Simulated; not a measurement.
# Fe2Pr4As4, PBE: a self-consistent calculation at fixed positions

Program: an electronic-structure code (development build), plane waves with its own PAW datasets. The cell is a known structure type with other elements put in, at an estimated volume. It was generated, and needn't be a real material.

## Input

Lengths are in Å, energies in eV and positions fractional. Keys for the starting density, mixing and convergence are left out.

```yaml
crystal:
  lattice:
    - [4.22447, 0.0, 0.0]
    - [-2.112235, 3.6585, 0.0]
    - [0.0, 0.0, 14.214658]
  atoms:
    - { symbol: Fe, position: [0.0, 0.0, 0.25] }
    - { symbol: Fe, position: [0.0, 0.0, 0.75] }
    - { symbol: Pr, position: [0.3333, 0.6667, 0.61764] }
    - { symbol: Pr, position: [0.6666, 0.3333, 0.11764] }
    - { symbol: Pr, position: [0.3333, 0.6667, 0.88236] }
    - { symbol: Pr, position: [0.6667, 0.3334, 0.38236] }
    - { symbol: As, position: [0.0, 0.0, 0.0] }
    - { symbol: As, position: [0.0, 0.0, 0.5] }
    - { symbol: As, position: [0.3333, 0.6667, 0.25] }
    - { symbol: As, position: [0.6666, 0.3333, 0.75] }
kpoints:
  mp_grid: { grid: [5, 5, 2], shift: [0.0, 0.0, 0.5] }
magnetization:
  spin_polarized: false
scf:
  occupations: { method: fermi_dirac }
  lower_state_search: "off"
hamiltonian:
  pseudopotentials: { kind: paw }
  xc: pbe
basis:
  ecutwfc: 420
```

## Result

- Free energy: -56131.7905 eV per cell, -5613.1791 eV per atom (its zero depends on the PAW datasets)
- Energy extrapolated to zero smearing: -56131.0471 eV per cell
- Valence electrons: 144
- k-points at the start of the run: 25
- Spin: not polarised

Electrons near each atom are the smooth valence density's integral over a sphere (radii in Å: Fe 1.40, Pr 1.40, As 1.40). The spheres may overlap, only waves up to 11 Å⁻¹ are summed, and the values aren't ionic charges.

| Atom | Electrons |
|---|---|
| Fe 1 | 15.77 |
| Fe 2 | 15.77 |
| Pr 3 | 10.45 |
| Pr 4 | 10.45 |
| Pr 5 | 10.45 |
| Pr 6 | 10.45 |
| As 7 | 14.22 |
| As 8 | 14.22 |
| As 9 | 14.36 |
| As 10 | 14.36 |

Long-wave Fourier components of the smooth valence density, as its integral over the cell times exp(-iG·r), in electrons:

| h k l | d, Å | Re | Im |
|---|---|---|---|
| 0 0 2 | 7.107 | -25.9 | 0.00 |
| 0 1 0 | 3.659 | 22.6 | 0.00 |
| 1 0 0 | 3.659 | 22.6 | -0.01 |
| 1 -1 0 | 3.659 | 22.6 | -0.01 |
| 0 0 4 | 3.554 | 42.5 | 0.00 |
| 0 1 1 | 3.543 | 3.16 | 0.00 |
| 0 1 -1 | 3.543 | -3.16 | 0.00 |
| 1 0 1 | 3.543 | -3.16 | -0.01 |
| 1 0 -1 | 3.543 | 3.15 | 0.00 |
| 1 -1 1 | 3.543 | 3.16 | 0.00 |
| 1 -1 -1 | 3.543 | -3.16 | 0.00 |
| 0 1 2 | 3.253 | 6.77 | 0.00 |
| 0 1 -2 | 3.253 | 6.77 | 0.00 |
| 1 0 2 | 3.253 | 6.78 | 0.01 |

This state isn't known to be the ground state.
